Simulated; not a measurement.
# Pd8Zn4In4, LDA: a self-consistent calculation at fixed positions

Program: an electronic-structure code (development build), plane waves with its own PAW datasets. The cell is a known structure type with other elements put in, at an estimated volume. It was generated, and needn't be a real material.

## Input

Lengths are in Å, energies in eV and positions fractional. Keys for the starting density, mixing and convergence are left out.

```yaml
crystal:
  lattice:
    - [3.260829, 3.959057, 0.0]
    - [3.260829, -3.959057, 0.0]
    - [0.0, 0.0, -9.609185]
  atoms:
    - { symbol: Pd, position: [0.082, 0.082, 0.731] }
    - { symbol: Pd, position: [0.918, 0.918, 0.231] }
    - { symbol: Pd, position: [0.673, 0.673, 0.736] }
    - { symbol: Pd, position: [0.327, 0.327, 0.236] }
    - { symbol: Pd, position: [0.375, 0.863, 0.563] }
    - { symbol: Pd, position: [0.625, 0.137, 0.063] }
    - { symbol: Pd, position: [0.137, 0.625, 0.063] }
    - { symbol: Pd, position: [0.863, 0.375, 0.563] }
    - { symbol: Zn, position: [0.12, 0.12, 0.0] }
    - { symbol: Zn, position: [0.88, 0.88, 0.5] }
    - { symbol: Zn, position: [0.638, 0.638, 0.011] }
    - { symbol: Zn, position: [0.362, 0.362, 0.511] }
    - { symbol: In, position: [0.3983, 0.8457, 0.29] }
    - { symbol: In, position: [0.6017, 0.1543, 0.79] }
    - { symbol: In, position: [0.1543, 0.6017, 0.79] }
    - { symbol: In, position: [0.8457, 0.3983, 0.29] }
kpoints:
  mp_grid: { grid: [4, 4, 2], shift: [0.0, 0.0, 0.0] }
magnetization:
  spin_polarized: false
scf:
  occupations: { method: fermi_dirac }
  lower_state_search: "off"
hamiltonian:
  pseudopotentials: { kind: paw }
  xc: lda
basis:
  ecutwfc: 420
```

## Result

- Free energy: -89575.3658 eV per cell, -5598.4604 eV per atom (its zero depends on the PAW datasets)
- Energy extrapolated to zero smearing: -89575.2657 eV per cell
- Valence electrons: 244
- k-points at the start of the run: 14
- Spin: not polarised

Electrons near each atom are the smooth valence density's integral over a sphere (radii in Å: Pd 1.40, Zn 1.40, In 1.40). The spheres may overlap, only waves up to 11 Å⁻¹ are summed, and the values aren't ionic charges.

| Atom | Electrons |
|---|---|
| Pd 1 | 17.68 |
| Pd 2 | 17.68 |
| Pd 3 | 17.67 |
| Pd 4 | 17.67 |
| Pd 5 | 17.58 |
| Pd 6 | 17.58 |
| Pd 7 | 17.58 |
| Pd 8 | 17.58 |
| Zn 9 | 11.43 |
| Zn 10 | 11.43 |
| Zn 11 | 11.34 |
| Zn 12 | 11.34 |
| In 13 | 11.76 |
| In 14 | 11.76 |
| In 15 | 11.76 |
| In 16 | 11.76 |

Long-wave Fourier components of the smooth valence density, as its integral over the cell times exp(-iG·r), in electrons:

| h k l | d, Å | Re | Im |
|---|---|---|---|
| 0 1 0 | 5.034 | 7.45 | 0.00 |
| 1 0 0 | 5.034 | 7.45 | 0.00 |
| 0 0 2 | 4.805 | -11.6 | -38.3 |
| 0 1 1 | 4.459 | -6.66 | -1.54 |
| 0 1 -1 | 4.459 | 6.66 | -1.54 |
| 1 0 1 | 4.459 | -6.66 | -1.54 |
| 1 0 -1 | 4.459 | 6.66 | -1.54 |
| 1 -1 0 | 3.959 | 3.56 | 0.00 |
| 0 1 2 | 3.476 | -5.91 | -2.51 |
| 0 1 -2 | 3.476 | -5.91 | 2.51 |
| 1 0 2 | 3.476 | -5.91 | -2.51 |
| 1 0 -2 | 3.476 | -5.91 | 2.51 |
| 1 1 0 | 3.261 | 1.90 | 0.00 |
| 1 1 1 | 3.088 | 27.1 | 21.8 |

This state isn't known to be the ground state.
